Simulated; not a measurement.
# Zr2Ti2As2, PBE: a self-consistent calculation at fixed positions

Program: an electronic-structure code (development build), plane waves with its own PAW datasets. The cell is disordered. It was generated, and needn't be a real material.

## Input

Lengths are in Å, energies in eV and positions fractional. Keys for the starting density, mixing and convergence are left out.

```yaml
crystal:
  lattice:
    - [5.374929, 0.173362, 0.519597]
    - [1.036605, 4.742218, 0.546271]
    - [-0.428493, 0.495386, 4.682732]
  atoms:
    - { symbol: Zr, position: [0.885692, 0.553176, 0.741785] }
    - { symbol: Zr, position: [0.536438, 0.860939, 0.115599] }
    - { symbol: Ti, position: [0.351281, 0.669638, 0.655019] }
    - { symbol: Ti, position: [0.765082, 0.155651, 0.445319] }
    - { symbol: As, position: [0.272618, 0.219538, 0.509554] }
    - { symbol: As, position: [0.017697, 0.986759, 0.934095] }
kpoints:
  mp_grid: { grid: [4, 4, 4], shift: [0.5, 0.5, 0.0] }
magnetization:
  spin_polarized: false
scf:
  occupations: { method: fermi_dirac }
  lower_state_search: "off"
hamiltonian:
  pseudopotentials: { kind: paw }
  xc: pbe
basis:
  ecutwfc: 420
```

## Result

- Free energy: -23080.1393 eV per cell, -3846.6899 eV per atom (its zero depends on the PAW datasets)
- Energy extrapolated to zero smearing: -23080.0305 eV per cell
- Valence electrons: 78
- k-points at the start of the run: 32
- Spin: not polarised

Electrons near each atom are the smooth valence density's integral over a sphere (radii in Å: Zr 1.40, Ti 1.40, As 1.40). The spheres may overlap, only waves up to 11 Å⁻¹ are summed, and the values aren't ionic charges.

| Atom | Electrons |
|---|---|
| Zr 1 | 10.34 |
| Zr 2 | 10.14 |
| Ti 3 | 11.15 |
| Ti 4 | 10.94 |
| As 5 | 14.33 |
| As 6 | 14.41 |

Long-wave Fourier components of the smooth valence density, as its integral over the cell times exp(-iG·r), in electrons:

| h k l | d, Å | Re | Im |
|---|---|---|---|
| 1 0 0 | 5.222 | 3.99 | -4.07 |
| 0 0 1 | 4.635 | -9.37 | 13.4 |
| 0 1 0 | 4.633 | 12.8 | -1.16 |
| 1 1 0 | 4.013 | 3.03 | -5.51 |
| 0 1 1 | 3.658 | 3.03 | 8.13 |
| 1 0 -1 | 3.542 | 2.52 | -3.15 |
| 1 0 1 | 3.396 | 13.9 | 16.1 |
| 1 1 1 | 3.266 | 8.21 | -0.27 |
| 1 -1 0 | 3.094 | 5.10 | 6.35 |
| 0 1 -1 | 2.994 | 14.6 | 24.2 |
| 1 1 -1 | 2.845 | 3.96 | -9.67 |
| 1 -1 -1 | 2.783 | -0.55 | -4.95 |
| 2 0 0 | 2.611 | -2.96 | 10.5 |
| 2 1 0 | 2.574 | 5.16 | 6.75 |

This state isn't known to be the ground state.
